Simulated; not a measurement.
# Cu2Si2Sr, a composed functional: a self-consistent calculation at fixed positions

Program: an electronic-structure code (development build), plane waves with its own PAW datasets. The cell is strained, with displaced atoms. It was generated, and needn't be a real material.

## Input

Lengths are in Å, energies in eV and positions fractional. Keys for the starting density, mixing and convergence are left out.

```yaml
crystal:
  lattice:
    - [-0.066028, 4.113954, 0.022201]
    - [4.061404, -0.066028, -0.021409]
    - [2.023175, 1.997534, -4.780083]
  atoms:
    - { symbol: Cu, position: [0.78474, 0.230066, 0.476698], spin: 1.0 }
    - { symbol: Cu, position: [0.331411, 0.742602, 0.469813], spin: 1.0 }
    - { symbol: Si, position: [0.363991, 0.314331, 0.271646] }
    - { symbol: Si, position: [0.625464, 0.554007, 0.789667] }
    - { symbol: Sr, position: [0.003551, 0.010084, 0.981567] }
kpoints:
  mp_grid: { grid: [3, 3, 2], shift: [0, 0, 0] }
magnetization:
  spin_polarized: true
scf:
  occupations: { method: fermi_dirac }
hamiltonian:
  pseudopotentials: { kind: paw }
  xc:
    exchange: pbe
    correlation: pbe
    exx: { coeff: 0.167, omega: 0.21 }
basis:
  ecutwfc: 420
```

## Result

The hybrid ran on the mesh above. Its free energy and density were then corrected to a 5×5×4 mesh, by adding the change that a PBE run showed between the two meshes.

- Free energy: -18067.9261 eV per cell, -3613.5852 eV per atom (its zero depends on the PAW datasets)
- Valence electrons: 56
- k-points at the start of the run: 10
- Spin: collinear, with every site's spin moment under 0.01 μB

Electrons near each atom are the smooth valence density's integral over a sphere (radii in Å: Cu 1.40, Si 1.40, Sr 1.40). The spheres may overlap, only waves up to 11 Å⁻¹ are summed, and the values aren't ionic charges.

| Atom | Electrons |
|---|---|
| Cu 1 | 18.88 |
| Cu 2 | 18.91 |
| Si 3 | 3.92 |
| Si 4 | 3.52 |
| Sr 5 | 8.25 |

Long-wave Fourier components of the smooth valence density, as its integral over the cell times exp(-iG·r), in electrons:

| h k l | d, Å | Re | Im |
|---|---|---|---|
| 0 0 1 | 4.780 | -26.1 | -4.93 |
| 1 0 0 | 3.792 | -0.93 | 1.44 |
| 1 0 1 | 3.763 | 7.00 | 0.23 |
| 0 1 1 | 3.751 | 2.77 | -0.41 |
| 0 1 0 | 3.723 | 4.71 | -1.33 |
| 1 -1 0 | 2.937 | -19.5 | 11.9 |
| 1 1 1 | 2.844 | -21.8 | 3.76 |
| 1 0 -1 | 2.532 | 8.23 | -2.61 |
| 0 1 2 | 2.519 | 4.19 | 0.63 |
| 1 -1 -1 | 2.519 | 25.1 | -15.6 |
| 1 0 2 | 2.506 | 1.37 | 0.64 |
| 0 1 -1 | 2.494 | 2.43 | -0.12 |
| 1 -1 1 | 2.486 | 28.9 | -6.90 |
| 1 1 0 | 2.444 | 28.1 | -7.39 |

This state isn't known to be the ground state.
